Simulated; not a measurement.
# Fe2Br2O2, PBE: a self-consistent calculation at fixed positions

Program: an electronic-structure code (development build), plane waves with its own PAW datasets. The cell is a known structure type with other elements put in, then strained and with its atoms displaced. It was generated, and needn't be a real material.

## Input

Lengths are in Å, energies in eV and positions fractional. Keys for the starting density, mixing and convergence are left out.

```yaml
crystal:
  lattice:
    - [3.973495, 0.045324, -0.045664]
    - [0.092462, 8.171653, -0.11254]
    - [-0.040185, -0.048547, 3.50305]
  atoms:
    - { symbol: Fe, position: [0.99564, 0.095051, 0.531368] }
    - { symbol: Fe, position: [0.565835, 0.882744, 0.024279] }
    - { symbol: Br, position: [0.99618, 0.306427, 0.989195] }
    - { symbol: Br, position: [0.470843, 0.715841, 0.495742] }
    - { symbol: O, position: [0.05354, 0.889994, 0.018356] }
    - { symbol: O, position: [0.444015, 0.081345, 0.588475] }
kpoints:
  mp_grid: { grid: [5, 3, 5], shift: [0.0, 0.5, 0.5] }
magnetization:
  spin_polarized: false
scf:
  occupations: { method: fermi_dirac }
  lower_state_search: "off"
hamiltonian:
  pseudopotentials: { kind: paw }
  xc: pbe
basis:
  ecutwfc: 420
```

## Result

- Free energy: -15658.8007 eV per cell, -2609.8001 eV per atom (its zero depends on the PAW datasets)
- Energy extrapolated to zero smearing: -15658.6654 eV per cell
- Valence electrons: 58
- k-points at the start of the run: 38
- Spin: not polarised

Electrons near each atom are the smooth valence density's integral over a sphere (radii in Å: Fe 1.40, Br 1.40, O 0.95). The spheres may overlap, only waves up to 11 Å⁻¹ are summed, and the values aren't ionic charges.

| Atom | Electrons |
|---|---|
| Fe 1 | 15.79 |
| Fe 2 | 15.94 |
| Br 3 | 6.06 |
| Br 4 | 6.22 |
| O 5 | 5.52 |
| O 6 | 5.54 |

Long-wave Fourier components of the smooth valence density, as its integral over the cell times exp(-iG·r), in electrons:

| h k l | d, Å | Re | Im |
|---|---|---|---|
| 0 1 0 | 8.168 | 29.7 | 2.72 |
| 0 2 0 | 4.084 | 2.32 | 2.56 |
| 1 0 0 | 3.972 | 1.14 | 1.47 |
| 1 1 0 | 3.604 | -1.37 | -15.1 |
| 1 -1 0 | 3.541 | 3.15 | 17.5 |
| 0 0 1 | 3.501 | 0.84 | 2.68 |
| 0 1 -1 | 3.250 | -5.57 | 10.7 |
| 0 1 1 | 3.187 | 3.08 | 15.2 |
| 1 2 0 | 2.880 | -2.14 | -10.5 |
| 1 -2 0 | 2.816 | 6.26 | 10.2 |
| 0 3 0 | 2.723 | -7.30 | -3.10 |
| 0 2 -1 | 2.695 | -9.25 | 27.9 |
| 1 0 -1 | 2.656 | -9.73 | 2.92 |
| 0 2 1 | 2.623 | 2.13 | 30.4 |

This state isn't known to be the ground state.
